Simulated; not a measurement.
# AgDy, r2SCAN: a self-consistent calculation at fixed positions

Program: an electronic-structure code (development build), plane waves with its own PAW datasets. The cell is a known structure type with other elements put in, then strained and with its atoms displaced. It was generated, and needn't be a real material.

## Input

Lengths are in Å, energies in eV and positions fractional. Keys for the starting density, mixing and convergence are left out.

```yaml
crystal:
  lattice:
    - [3.566566, -0.020736, 0.042839]
    - [-0.020736, 3.561514, 0.032994]
    - [0.042839, 0.032994, 3.560038]
  atoms:
    - { symbol: Ag, position: [0.96666, 0.015376, 0.961699] }
    - { symbol: Dy, position: [0.516149, 0.499781, 0.480994] }
kpoints:
  mp_grid: { grid: [5, 5, 5], shift: [0.0, 0.0, 0.0] }
magnetization:
  spin_polarized: false
scf:
  occupations: { method: cold, width: 0.0484 }
hamiltonian:
  pseudopotentials: { kind: paw }
  xc: r2scan
basis:
  ecutwfc: 500
```

## Result

- Free energy: -18217.8154 eV per cell, -9108.9077 eV per atom (its zero depends on the PAW datasets)
- Energy extrapolated to zero smearing: -18217.8112 eV per cell
- Valence electrons: 39
- k-points at the start of the run: 63
- Spin: not polarised

Electrons near each atom are the smooth valence density's integral over a sphere (radii in Å: Ag 1.40, Dy 1.40). The spheres may overlap, only waves up to 11 Å⁻¹ are summed, and the values aren't ionic charges.

| Atom | Electrons |
|---|---|
| Ag 1 | 18.22 |
| Dy 2 | 17.85 |

Long-wave Fourier components of the smooth valence density, as its integral over the cell times exp(-iG·r), in electrons:

| h k l | d, Å | Re | Im |
|---|---|---|---|
| 1 0 0 | 3.566 | -0.16 | 4.38 |
| 0 1 0 | 3.561 | 0.02 | -1.39 |
| 0 0 1 | 3.559 | -0.23 | 1.70 |
| 1 0 1 | 2.550 | 21.0 | 4.99 |
| 0 1 1 | 2.541 | 21.9 | 2.91 |
| 1 -1 0 | 2.535 | 21.4 | 2.17 |
| 1 1 0 | 2.505 | 21.6 | 0.13 |
| 0 1 -1 | 2.494 | 21.0 | -4.85 |
| 1 0 -1 | 2.489 | 21.4 | -2.72 |
| 1 1 1 | 2.078 | -1.00 | 2.83 |
| 1 -1 1 | 2.068 | -1.73 | 4.34 |
| 1 -1 -1 | 2.061 | -0.26 | 2.56 |
| 1 1 -1 | 2.020 | -0.33 | 0.86 |
| 2 0 0 | 1.783 | 13.6 | 1.38 |

This state isn't known to be the ground state.
